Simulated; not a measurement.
# TmF3Rb, r2SCAN +U with spin-orbit coupling: a self-consistent calculation at fixed positions

Program: an electronic-structure code (development build), plane waves with its own PAW datasets. The cell is a known structure type with other elements put in, at an estimated volume, with no exact symmetry. It was generated, and needn't be a real material.

## Input

Lengths are in Å, energies in eV and positions fractional. Keys for the starting density, mixing and convergence are left out.

```yaml
crystal:
  lattice:
    - [4.60507467, 0.0, 0.0]
    - [0.0, 4.60507467, 0.0]
    - [0.0, 0.0, 4.60507467]
  atoms:
    - { symbol: Tm, position: [0.000234239, 0.011961346, 0.999022543] }
    - { symbol: F, position: [0.50336614, 0.99189122, 0.012751639] }
    - { symbol: F, position: [0.005788346, 0.495156051, 0.997804084] }
    - { symbol: F, position: [0.99923188, 0.997596397, 0.498932534] }
    - { symbol: Rb, position: [0.499603657, 0.503026797, 0.496268095] }
kpoints:
  mp_grid: { grid: [4, 4, 4], shift: [0.5, 0.5, 0.5] }
magnetization:
  noncollinear: true
  spin_orbit: true
scf:
  occupations: { method: fermi_dirac, width: 0.0117 }
hamiltonian:
  pseudopotentials: { kind: paw_fr }
  xc: r2scan
  hubbard:
    projectors: all-electron-ortho-atomic
    sites: [{ species: Tm, l: f, u: 4.19, j: 0.33 }]
basis:
  ecutwfc: 500
```

## Result

- Free energy: -18610.3242 eV per cell, -3722.0648 eV per atom (its zero depends on the PAW datasets)
- Energy extrapolated to zero smearing: -18610.3187 eV per cell
- Valence electrons: 53
- k-points at the start of the run: 32
- Spin: spinor wavefunctions, with every site's spin moment under 0.01 μB

Electrons near each atom are the smooth valence density's integral over a sphere (radii in Å: Tm 1.40, F 0.96, Rb 1.40). The spheres may overlap, only waves up to 11 Å⁻¹ are summed, and the values aren't ionic charges.

| Atom | Electrons |
|---|---|
| Tm 1 | 20.86 |
| F 2 | 6.73 |
| F 3 | 6.73 |
| F 4 | 6.73 |
| Rb 5 | 7.45 |

Eigenvalues of the Hubbard occupation matrices (spin and orbital together):

- Tm 1 4f: 0.38 0.38 1.00 1.00 1.00 1.00 1.00 1.00 1.00 1.00 1.00 1.00 1.00 1.00

Long-wave Fourier components of the smooth valence density, as its integral over the cell times exp(-iG·r), in electrons:

| h k l | d, Å | Re | Im |
|---|---|---|---|
| 0 0 1 | 4.605 | 19.3 | -0.50 |
| 0 1 0 | 4.605 | 19.2 | -1.07 |
| 1 0 0 | 4.605 | 19.3 | -0.11 |
| 0 1 1 | 3.256 | 15.3 | -1.68 |
| 0 1 -1 | 3.256 | 15.3 | -0.93 |
| 1 0 1 | 3.256 | 15.4 | 0.59 |
| 1 0 -1 | 3.256 | 15.4 | -0.85 |
| 1 1 0 | 3.256 | 15.3 | -1.37 |
| 1 -1 0 | 3.256 | 15.4 | 2.07 |
| 1 1 1 | 2.659 | -4.21 | -0.98 |
| 1 1 -1 | 2.659 | -4.20 | -1.62 |
| 1 -1 1 | 2.659 | -4.16 | 2.10 |
| 1 -1 -1 | 2.659 | -4.20 | 1.47 |
| 0 0 2 | 2.303 | 29.8 | -0.26 |

A later search on this cell and these settings reached a state 269 meV per atom lower, so the state above isn't the ground state. An open f shell has many self-consistent states, and a run often ends in a higher one.
